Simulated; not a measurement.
# ScS2Cr, a composed functional: a self-consistent calculation at fixed positions

Program: an electronic-structure code (development build), plane waves with its own PAW datasets. The cell is a known structure type with other elements put in, at an estimated volume. It was generated, and needn't be a real material.

## Input

Lengths are in Å, energies in eV and positions fractional. Keys for the starting density, mixing and convergence are left out.

```yaml
crystal:
  lattice:
    - [1.85050239, 3.20515824, 0.0]
    - [-1.85050239, 3.20515824, 0.0]
    - [-1.85050239, 1.06838208, 6.55641215]
  atoms:
    - { symbol: Sc, position: [0.5, 0.0, 0.5] }
    - { symbol: S, position: [0.1052, 0.7896, 0.3156] }
    - { symbol: S, position: [0.8948, 0.2104, 0.6844] }
    - { symbol: Cr, position: [0.0, 0.0, 0.0], spin: 3.0 }
kpoints:
  mp_grid: { grid: [3, 4, 2], shift: [0, 0, 0] }
magnetization:
  spin_polarized: true
scf:
  occupations: { method: cold, width: 0.089 }
hamiltonian:
  pseudopotentials: { kind: paw }
  xc:
    exchange: hjs_pbesol
    correlation: pbesol
    exx: { coeff: 0.205, omega: 0.294 }
basis:
  ecutwfc: 420
```

## Result

The hybrid ran on the mesh above. Its free energy and density were then corrected to a 6×6×3 mesh, by adding the change that a PBEsol run showed between the two meshes.

- Free energy: -7254.9932 eV per cell, -1813.7483 eV per atom (its zero depends on the PAW datasets)
- Valence electrons: 37
- Spin: collinear
- Total spin moment of the cell: about 5.1 μB

Electrons near each atom are the smooth valence density's integral over a sphere (radii in Å: Sc 1.40, S 1.32, Cr 1.40). The spheres may overlap, only waves up to 11 Å⁻¹ are summed, and the values aren't ionic charges. The spin moments are the program's own, from other spheres that don't overlap.

| Atom | Electrons | Spin moment, μB |
|---|---|---|
| Sc 1 | 9.87 | 0.11 |
| S 2 | 5.79 | 0.01 |
| S 3 | 5.79 | 0.01 |
| Cr 4 | 13.63 | 3.25 |

Long-wave Fourier components of the smooth valence density, as its integral over the cell times exp(-iG·r), in electrons:

| h k l | d, Å | Re | Im |
|---|---|---|---|
| 0 0 1 | 6.556 | -0.92 | 0.00 |
| 0 0 2 | 3.278 | 12.4 | 0.00 |
| 1 1 0 | 3.163 | 7.90 | 0.00 |
| 0 1 1 | 3.163 | 7.89 | 0.00 |
| 1 0 0 | 3.163 | 7.89 | 0.00 |
| 1 1 1 | 3.047 | 17.3 | 0.00 |
| 0 1 0 | 3.047 | 17.3 | 0.00 |
| 1 0 -1 | 3.047 | 17.3 | 0.00 |
| 0 1 2 | 2.685 | 10.6 | 0.00 |
| 1 0 1 | 2.685 | 10.7 | 0.00 |
| 1 1 -1 | 2.685 | 10.6 | 0.00 |
| 0 1 -1 | 2.485 | -0.58 | 0.00 |
| 1 0 -2 | 2.485 | -0.57 | 0.00 |
| 1 1 2 | 2.485 | -0.58 | 0.00 |

This state isn't known to be the ground state.
